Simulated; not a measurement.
# P3Ni6, PBE: a self-consistent calculation at fixed positions

Program: an electronic-structure code (development build), plane waves with its own PAW datasets. The cell matches entry 1522619 of the Crystallography Open Database, at 1.007 times its volume per atom.

## Input

Lengths are in Å, energies in eV and positions fractional. Keys for the starting density, mixing and convergence are left out.

```yaml
crystal:
  lattice:
    - [5.87520283, 0.0, 0.0]
    - [-2.93760142, 5.08807399, 0.0]
    - [0.0, 0.0, 3.37959467]
  atoms:
    - { symbol: P, position: [0.3333, 0.6667, 0.0] }
    - { symbol: P, position: [0.6667, 0.3333, 0.0] }
    - { symbol: Ni, position: [0.4, 0.0, 0.5], spin: 2.0 }
    - { symbol: Ni, position: [0.6, 0.6, 0.5], spin: 2.0 }
    - { symbol: Ni, position: [0.0, 0.4, 0.5], spin: 2.0 }
    - { symbol: Ni, position: [0.74, 0.0, 0.0], spin: 2.0 }
    - { symbol: Ni, position: [0.26, 0.26, 0.0], spin: 2.0 }
    - { symbol: Ni, position: [0.0, 0.74, 0.0], spin: 2.0 }
    - { symbol: P, position: [0.0, 0.0, 0.5] }
kpoints:
  mp_grid: { grid: [4, 4, 5], shift: [0.0, 0.0, 0.0] }
magnetization:
  spin_polarized: true
scf:
  occupations: { method: tetrahedron }
hamiltonian:
  pseudopotentials: { kind: paw }
  xc: pbe
basis:
  ecutwfc: 420
```

## Result

- Free energy: -37309.7627 eV per cell, -4145.5292 eV per atom (its zero depends on the PAW datasets)
- Valence electrons: 123
- k-points at the start of the run: 21
- Spin: collinear, with every site's spin moment under 0.01 μB

Electrons near each atom are the smooth valence density's integral over a sphere (radii in Å: P 1.39, Ni 1.38). The spheres may overlap, only waves up to 11 Å⁻¹ are summed, and the values aren't ionic charges.

| Atom | Electrons |
|---|---|
| P 1 | 5.15 |
| P 2 | 5.15 |
| Ni 3 | 17.91 |
| Ni 4 | 17.91 |
| Ni 5 | 17.91 |
| Ni 6 | 18.39 |
| Ni 7 | 18.39 |
| Ni 8 | 18.39 |
| P 9 | 5.29 |

Long-wave Fourier components of the smooth valence density, as its integral over the cell times exp(-iG·r), in electrons:

| h k l | d, Å | Re | Im |
|---|---|---|---|
| 1 -1 0 | 5.088 | 4.13 | 0.00 |
| 1 0 0 | 5.088 | 4.13 | 0.00 |
| 0 1 0 | 5.088 | 4.13 | 0.00 |
| 0 0 1 | 3.380 | 2.20 | 0.00 |
| 1 -2 0 | 2.938 | -27.7 | -0.07 |
| 2 -1 0 | 2.938 | -27.7 | 0.07 |
| 1 1 0 | 2.938 | -27.7 | -0.07 |
| 1 -1 1 | 2.815 | 16.7 | 0.00 |
| 1 -1 -1 | 2.815 | 16.7 | 0.00 |
| 0 1 1 | 2.815 | 16.7 | 0.00 |
| 0 1 -1 | 2.815 | 16.7 | 0.00 |
| 1 0 1 | 2.815 | 16.7 | 0.00 |
| 1 0 -1 | 2.815 | 16.7 | 0.00 |
| 2 -2 0 | 2.544 | 7.86 | 0.00 |

This state isn't known to be the ground state.
